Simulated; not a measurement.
# Si8Li4Ca4, r2SCAN: a self-consistent calculation at fixed positions

Program: an electronic-structure code (development build), plane waves with its own PAW datasets. The cell is a known structure type with other elements put in, at an estimated volume, with no exact symmetry. It was generated, and needn't be a real material.

## Input

Lengths are in Å, energies in eV and positions fractional. Keys for the starting density, mixing and convergence are left out.

```yaml
crystal:
  lattice:
    - [7.8425784, -0.04349233, 0.00224126]
    - [-0.02071082, 3.69971991, -0.00930718]
    - [0.0030019, -0.02618207, 10.55467159]
  atoms:
    - { symbol: Si, position: [0.225757, 0.240614, 0.432781] }
    - { symbol: Si, position: [0.271698, 0.747379, 0.931625] }
    - { symbol: Si, position: [0.728281, 0.242408, 0.063382] }
    - { symbol: Si, position: [0.770254, 0.739518, 0.562426] }
    - { symbol: Li, position: [0.994349, 0.259017, 0.616345] }
    - { symbol: Li, position: [0.512961, 0.744591, 0.110542] }
    - { symbol: Li, position: [0.492814, 0.240344, 0.884779] }
    - { symbol: Li, position: [0.007527, 0.757456, 0.388705] }
    - { symbol: Si, position: [0.662438, 0.243517, 0.669611] }
    - { symbol: Si, position: [0.835055, 0.725033, 0.170662] }
    - { symbol: Si, position: [0.164092, 0.262828, 0.828571] }
    - { symbol: Si, position: [0.333324, 0.748989, 0.326834] }
    - { symbol: Ca, position: [0.133592, 0.247459, 0.133444] }
    - { symbol: Ca, position: [0.366841, 0.744005, 0.643182] }
    - { symbol: Ca, position: [0.624969, 0.25542, 0.362626] }
    - { symbol: Ca, position: [0.859981, 0.748278, 0.864175] }
kpoints:
  mp_grid: { grid: [3, 5, 2], shift: [0.0, 0.5, 0.0] }
magnetization:
  spin_polarized: false
scf:
  occupations: { method: fermi_dirac }
  lower_state_search: "off"
hamiltonian:
  pseudopotentials: { kind: paw }
  xc: r2scan
basis:
  ecutwfc: 500
```

## Result

- Free energy: -13226.8181 eV per cell, -826.6761 eV per atom (its zero depends on the PAW datasets)
- Energy extrapolated to zero smearing: -13226.7382 eV per cell
- Valence electrons: 84
- k-points at the start of the run: 16
- Spin: not polarised

Electrons near each atom are the smooth valence density's integral over a sphere (radii in Å: Si 1.40, Li 1.40, Ca 1.40). The spheres may overlap, only waves up to 11 Å⁻¹ are summed, and the values aren't ionic charges.

| Atom | Electrons |
|---|---|
| Si 1 | 3.48 |
| Si 2 | 3.52 |
| Si 3 | 3.51 |
| Si 4 | 3.48 |
| Li 5 | 2.88 |
| Li 6 | 2.91 |
| Li 7 | 2.91 |
| Li 8 | 2.90 |
| Si 9 | 3.49 |
| Si 10 | 3.48 |
| Si 11 | 3.52 |
| Si 12 | 3.49 |
| Ca 13 | 8.47 |
| Ca 14 | 8.48 |
| Ca 15 | 8.48 |
| Ca 16 | 8.47 |

Long-wave Fourier components of the smooth valence density, as the integral over the cell of the density times exp(-iG·r), in electrons:

| h k l | d, Å | Re | Im |
|---|---|---|---|
| 0 0 1 | 10.555 | 0.52 | 0.42 |
| 1 0 0 | 7.842 | -0.61 | -0.04 |
| 1 0 1 | 6.296 | 8.31 | 0.05 |
| 1 0 -1 | 6.293 | 8.36 | 0.28 |
| 0 0 2 | 5.277 | -2.01 | 0.23 |
| 1 0 2 | 4.379 | -6.93 | 0.07 |
| 1 0 -2 | 4.377 | 8.39 | 1.07 |
| 2 0 0 | 3.921 | -5.20 | -0.48 |
| 0 1 0 | 3.700 | -0.73 | -0.02 |
| 2 0 1 | 3.676 | -16.6 | -0.62 |
| 2 0 -1 | 3.675 | 14.8 | 0.87 |
| 0 0 3 | 3.518 | 0.71 | -0.99 |
| 0 1 -1 | 3.497 | 10.6 | 0.20 |
| 0 1 1 | 3.486 | -10.2 | 0.00 |

This state isn't known to be the ground state.
